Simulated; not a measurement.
# F4Na8Gd4, BLYP: a self-consistent calculation at fixed positions

Program: an electronic-structure code (development build), plane waves with its own PAW datasets. The cell is a known structure type with other elements put in, then strained and with its atoms displaced. It was generated, and needn't be a real material.

## Input

Lengths are in Å, energies in eV and positions fractional. Keys for the starting density, mixing and convergence are left out.

```yaml
crystal:
  lattice:
    - [9.922328, -0.047629, 0.017726]
    - [-0.02917, 6.088986, -0.034657]
    - [0.012112, -0.038665, 6.652846]
  atoms:
    - { symbol: F, position: [0.50961, 0.402318, 0.243502] }
    - { symbol: F, position: [0.492194, 0.601897, 0.745857] }
    - { symbol: F, position: [0.011862, 0.096545, 0.245673] }
    - { symbol: F, position: [0.993684, 0.90096, 0.747255] }
    - { symbol: Na, position: [0.672525, 0.531691, 0.493473] }
    - { symbol: Na, position: [0.331658, 0.467864, 0.988553] }
    - { symbol: Na, position: [0.170131, 0.96863, 0.004538] }
    - { symbol: Na, position: [0.831698, 0.031103, 0.510088] }
    - { symbol: Na, position: [0.327754, 0.463957, 0.510362] }
    - { symbol: Na, position: [0.669813, 0.532619, 0.007211] }
    - { symbol: Na, position: [0.826864, 0.034112, 0.98859] }
    - { symbol: Na, position: [0.168788, 0.965917, 0.495282] }
    - { symbol: Gd, position: [0.507261, 0.067154, 0.252433] }
    - { symbol: Gd, position: [0.494036, 0.934605, 0.752066] }
    - { symbol: Gd, position: [0.001727, 0.43592, 0.25028] }
    - { symbol: Gd, position: [0.998616, 0.573473, 0.750106] }
kpoints:
  mp_grid: { grid: [2, 3, 3], shift: [0.0, 0.5, 0.0] }
magnetization:
  spin_polarized: false
scf:
  occupations: { method: fermi_dirac, width: 0.0984 }
  lower_state_search: "off"
hamiltonian:
  pseudopotentials: { kind: paw }
  xc: blyp
basis:
  ecutwfc: 420
```

## Result

- Free energy: -52552.2517 eV per cell, -3284.5157 eV per atom (its zero depends on the PAW datasets)
- Energy extrapolated to zero smearing: -52551.5996 eV per cell
- Valence electrons: 172
- k-points at the start of the run: 10
- Spin: not polarised

Electrons near each atom are the smooth valence density's integral over a sphere (radii in Å: F 0.96, Na 1.40, Gd 1.40). The spheres may overlap, only waves up to 11 Å⁻¹ are summed, and the values aren't ionic charges.

| Atom | Electrons |
|---|---|
| F 1 | 6.75 |
| F 2 | 6.75 |
| F 3 | 6.74 |
| F 4 | 6.77 |
| Na 5 | 8.31 |
| Na 6 | 8.31 |
| Na 7 | 8.33 |
| Na 8 | 8.32 |
| Na 9 | 8.32 |
| Na 10 | 8.32 |
| Na 11 | 8.32 |
| Na 12 | 8.32 |
| Gd 13 | 16.01 |
| Gd 14 | 16.03 |
| Gd 15 | 15.99 |
| Gd 16 | 16.06 |

Long-wave Fourier components of the smooth valence density, as its integral over the cell times exp(-iG·r), in electrons:

| h k l | d, Å | Re | Im |
|---|---|---|---|
| 1 0 0 | 9.922 | 0.15 | 0.05 |
| 0 0 1 | 6.652 | 0.10 | 1.06 |
| 0 1 0 | 6.088 | 0.33 | 0.71 |
| 1 0 1 | 5.535 | 0.56 | 0.19 |
| 1 0 -1 | 5.516 | -1.71 | 0.01 |
| 1 -1 0 | 5.212 | -3.08 | -1.15 |
| 1 1 0 | 5.167 | -2.41 | 0.88 |
| 2 0 0 | 4.961 | 48.4 | -0.93 |
| 0 1 -1 | 4.517 | 36.5 | -0.89 |
| 0 1 1 | 4.466 | -36.5 | 0.36 |
| 1 -1 1 | 4.126 | -2.26 | 0.71 |
| 1 1 -1 | 4.097 | 3.21 | -0.86 |
| 1 -1 -1 | 4.080 | 2.27 | -0.23 |
| 1 1 1 | 4.065 | -2.44 | 0.34 |

This state isn't known to be the ground state.
